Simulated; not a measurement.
# Cs2SeCl6, a composed functional: a self-consistent calculation at fixed positions

Program: an electronic-structure code (development build), plane waves with its own PAW datasets. The cell is a known structure type with other elements put in, at an estimated volume. It was generated, and needn't be a real material.

## Input

Lengths are in Å, energies in eV and positions fractional. Keys for the starting density, mixing and convergence are left out.

```yaml
crystal:
  lattice:
    - [0.0, 5.162149, 5.162149]
    - [5.162149, 0.0, 5.162149]
    - [5.162149, 5.162149, 0.0]
  atoms:
    - { symbol: Cs, position: [0.25, 0.25, 0.25] }
    - { symbol: Cs, position: [0.75, 0.75, 0.75] }
    - { symbol: Se, position: [0.0, 0.0, 0.0] }
    - { symbol: Cl, position: [0.76, 0.24, 0.24] }
    - { symbol: Cl, position: [0.24, 0.76, 0.24] }
    - { symbol: Cl, position: [0.24, 0.76, 0.76] }
    - { symbol: Cl, position: [0.76, 0.24, 0.76] }
    - { symbol: Cl, position: [0.24, 0.24, 0.76] }
    - { symbol: Cl, position: [0.76, 0.76, 0.24] }
kpoints:
  mp_grid: { grid: [3, 3, 3], shift: [0.0, 0.0, 0.0] }
magnetization:
  spin_polarized: false
scf:
  occupations: { method: fermi_dirac }
  lower_state_search: "off"
hamiltonian:
  pseudopotentials: { kind: paw }
  xc:
    exchange: { pbe: { weight: 1.0, kappa: 1.192, mu: 0.2084 } }
    correlation: { pbe: { weight: 1.0, beta: 0.0543 } }
basis:
  ecutwfc: 420
```

## Result

- Free energy: -23310.3382 eV per cell, -2590.0376 eV per atom (its zero depends on the PAW datasets)
- Energy extrapolated to zero smearing: -23310.3382 eV per cell
- Valence electrons: 76
- k-points at the start of the run: 4
- Spin: not polarised

Electrons near each atom are the smooth valence density's integral over a sphere (radii in Å: Cs 1.40, Se 1.40, Cl 1.28). The spheres may overlap, only waves up to 11 Å⁻¹ are summed, and the values aren't ionic charges.

| Atom | Electrons |
|---|---|
| Cs 1 | 6.69 |
| Cs 2 | 6.69 |
| Se 3 | 14.65 |
| Cl 4 | 6.16 |
| Cl 5 | 6.16 |
| Cl 6 | 6.16 |
| Cl 7 | 6.16 |
| Cl 8 | 6.16 |
| Cl 9 | 6.16 |

Long-wave Fourier components of the smooth valence density, as its integral over the cell times exp(-iG·r), in electrons:

| h k l | d, Å | Re | Im |
|---|---|---|---|
| 0 0 1 | 5.961 | 16.2 | 0.00 |
| 0 1 0 | 5.961 | 16.2 | 0.00 |
| 1 0 0 | 5.961 | 16.2 | 0.00 |
| 1 1 1 | 5.961 | 16.2 | 0.00 |
| 0 1 1 | 5.162 | 12.8 | 0.00 |
| 1 0 1 | 5.162 | 12.8 | 0.00 |
| 1 1 0 | 5.162 | 12.8 | 0.00 |
| 0 1 -1 | 3.650 | 11.3 | 0.00 |
| 1 0 -1 | 3.650 | 11.3 | 0.00 |
| 1 1 2 | 3.650 | 11.3 | 0.00 |
| 1 2 1 | 3.650 | 11.3 | 0.00 |
| 1 -1 0 | 3.650 | 11.3 | 0.00 |
| 2 1 1 | 3.650 | 11.3 | 0.00 |
| 0 1 2 | 3.113 | 10.4 | 0.00 |

This state isn't known to be the ground state.
